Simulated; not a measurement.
# Ga2Se4Zn, Hartree-Fock: a self-consistent calculation at fixed positions

Program: an electronic-structure code (development build), plane waves with its own PAW datasets. The cell is a known structure type with other elements put in, then strained and with its atoms displaced. It was generated, and needn't be a real material.

## Input

Lengths are in Å, energies in eV and positions fractional. Keys for the starting density, mixing and convergence are left out.

```yaml
crystal:
  lattice:
    - [0.09567, 5.441542, 0.024037]
    - [5.407895, 0.09567, -0.100773]
    - [2.849262, 2.745355, -5.1377]
  atoms:
    - { symbol: Ga, position: [0.74252, 0.225017, 0.516853] }
    - { symbol: Se, position: [0.396589, 0.46096, 0.691911] }
    - { symbol: Se, position: [0.528483, 0.071544, 0.305504] }
    - { symbol: Se, position: [0.890657, 0.850729, 0.716329] }
    - { symbol: Se, position: [0.152125, 0.643279, 0.298725] }
    - { symbol: Ga, position: [0.50487, 0.501949, 0.986165] }
    - { symbol: Zn, position: [0.968189, 0.99285, 0.015441] }
kpoints:
  mp_grid: { grid: [2, 2, 2], shift: [0, 0, 0] }
magnetization:
  spin_polarized: false
scf:
  occupations: { method: fermi_dirac }
hamiltonian:
  pseudopotentials: { kind: paw }
  xc: hf
basis:
  ecutwfc: 420
```

## Result

The hybrid ran on the mesh above. Its free energy and density were then corrected to a 4×4×4 mesh, by adding the change that a PBE run showed between the two meshes.

- Free energy: -32492.3234 eV per cell, -4641.7605 eV per atom (its zero depends on the PAW datasets)
- Valence electrons: 102
- k-points at the start of the run: 8
- Spin: not polarised

Electrons near each atom are the smooth valence density's integral over a sphere (radii in Å: Ga 1.40, Se 1.40, Zn 1.40). The spheres may overlap, only waves up to 11 Å⁻¹ are summed, and the values aren't ionic charges.

| Atom | Electrons |
|---|---|
| Ga 1 | 12.14 |
| Se 2 | 15.23 |
| Se 3 | 15.21 |
| Se 4 | 15.41 |
| Se 5 | 15.16 |
| Ga 6 | 12.30 |
| Zn 7 | 11.05 |

Long-wave Fourier components of the smooth valence density, as its integral over the cell times exp(-iG·r), in electrons:

| h k l | d, Å | Re | Im |
|---|---|---|---|
| 0 0 1 | 5.096 | -6.40 | 1.34 |
| 0 1 1 | 4.850 | -2.89 | -0.70 |
| 1 0 0 | 4.818 | -7.34 | 4.89 |
| 1 0 1 | 4.779 | -6.65 | -1.57 |
| 0 1 0 | 4.700 | -0.44 | 2.23 |
| 1 1 1 | 3.903 | 6.21 | 1.40 |
| 1 -1 0 | 3.767 | 8.41 | 1.51 |
| 1 1 2 | 3.129 | 26.7 | -37.7 |
| 1 -1 -1 | 3.079 | 31.3 | -39.8 |
| 1 1 0 | 3.069 | 26.9 | 40.6 |
| 1 -1 1 | 2.982 | 23.7 | 39.1 |
| 0 1 2 | 2.927 | -1.02 | -14.1 |
| 1 0 -1 | 2.895 | 10.6 | -6.52 |
| 1 0 2 | 2.869 | 5.06 | 10.8 |

This state isn't known to be the ground state.
